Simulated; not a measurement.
# Cu2S2, PBE: a self-consistent calculation at fixed positions

Program: an electronic-structure code (development build), plane waves with its own PAW datasets. The cell is a known structure type with other elements put in, at an estimated volume. It was generated, and needn't be a real material.

## Input

Lengths are in Å, energies in eV and positions fractional. Keys for the starting density, mixing and convergence are left out.

```yaml
crystal:
  lattice:
    - [2.45277482, 2.45277482, 0.0]
    - [-2.45277482, 2.45277482, 0.0]
    - [0.0, 0.0, 4.90554964]
  atoms:
    - { symbol: Cu, position: [0.0, 0.0, 0.0], spin: 1.0 }
    - { symbol: Cu, position: [0.5, 0.5, 0.5], spin: 1.0 }
    - { symbol: S, position: [0.0, 0.0, 0.5] }
    - { symbol: S, position: [0.5, 0.5, 0.0] }
kpoints:
  mp_grid: { grid: [5, 5, 4], shift: [0.5, 0.5, 0.5] }
magnetization:
  spin_polarized: true
scf:
  occupations: { method: fermi_dirac, width: 0.014 }
hamiltonian:
  pseudopotentials: { kind: paw }
  xc: pbe
basis:
  ecutwfc: 420
```

## Result

- Free energy: -15054.7324 eV per cell, -3763.6831 eV per atom (its zero depends on the PAW datasets)
- Energy extrapolated to zero smearing: -15054.7303 eV per cell
- Valence electrons: 50
- k-points at the start of the run: 12
- Spin: collinear
- Total spin moment of the cell: about 0.3 μB

Electrons near each atom are the smooth valence density's integral over a sphere (radii in Å: Cu 1.40, S 1.32). The spheres may overlap, only waves up to 11 Å⁻¹ are summed, and the values aren't ionic charges. The spin moments are the program's own, from other spheres that don't overlap.

| Atom | Electrons | Spin moment, μB |
|---|---|---|
| Cu 1 | 18.50 | 0.07 |
| Cu 2 | 18.50 | 0.07 |
| S 3 | 5.43 | 0.08 |
| S 4 | 5.43 | 0.08 |

Long-wave Fourier components of the smooth valence density, as its integral over the cell times exp(-iG·r), in electrons:

| h k l | d, Å | Re | Im |
|---|---|---|---|
| 0 1 1 | 2.832 | 23.6 | 0.00 |
| 0 1 -1 | 2.832 | 23.6 | 0.00 |
| 1 0 1 | 2.832 | 23.6 | 0.00 |
| 1 0 -1 | 2.832 | 23.6 | 0.00 |
| 0 0 2 | 2.453 | 29.5 | 0.00 |
| 1 1 0 | 2.453 | 29.5 | 0.00 |
| 1 -1 0 | 2.453 | 29.5 | 0.00 |
| 0 2 0 | 1.734 | 20.7 | 0.00 |
| 1 1 2 | 1.734 | 20.7 | 0.00 |
| 1 1 -2 | 1.734 | 20.7 | 0.00 |
| 1 -1 2 | 1.734 | 20.7 | 0.00 |
| 1 -1 -2 | 1.734 | 20.7 | 0.00 |
| 2 0 0 | 1.734 | 20.7 | 0.00 |
| 0 1 3 | 1.479 | 17.0 | 0.00 |

This state isn't known to be the ground state.
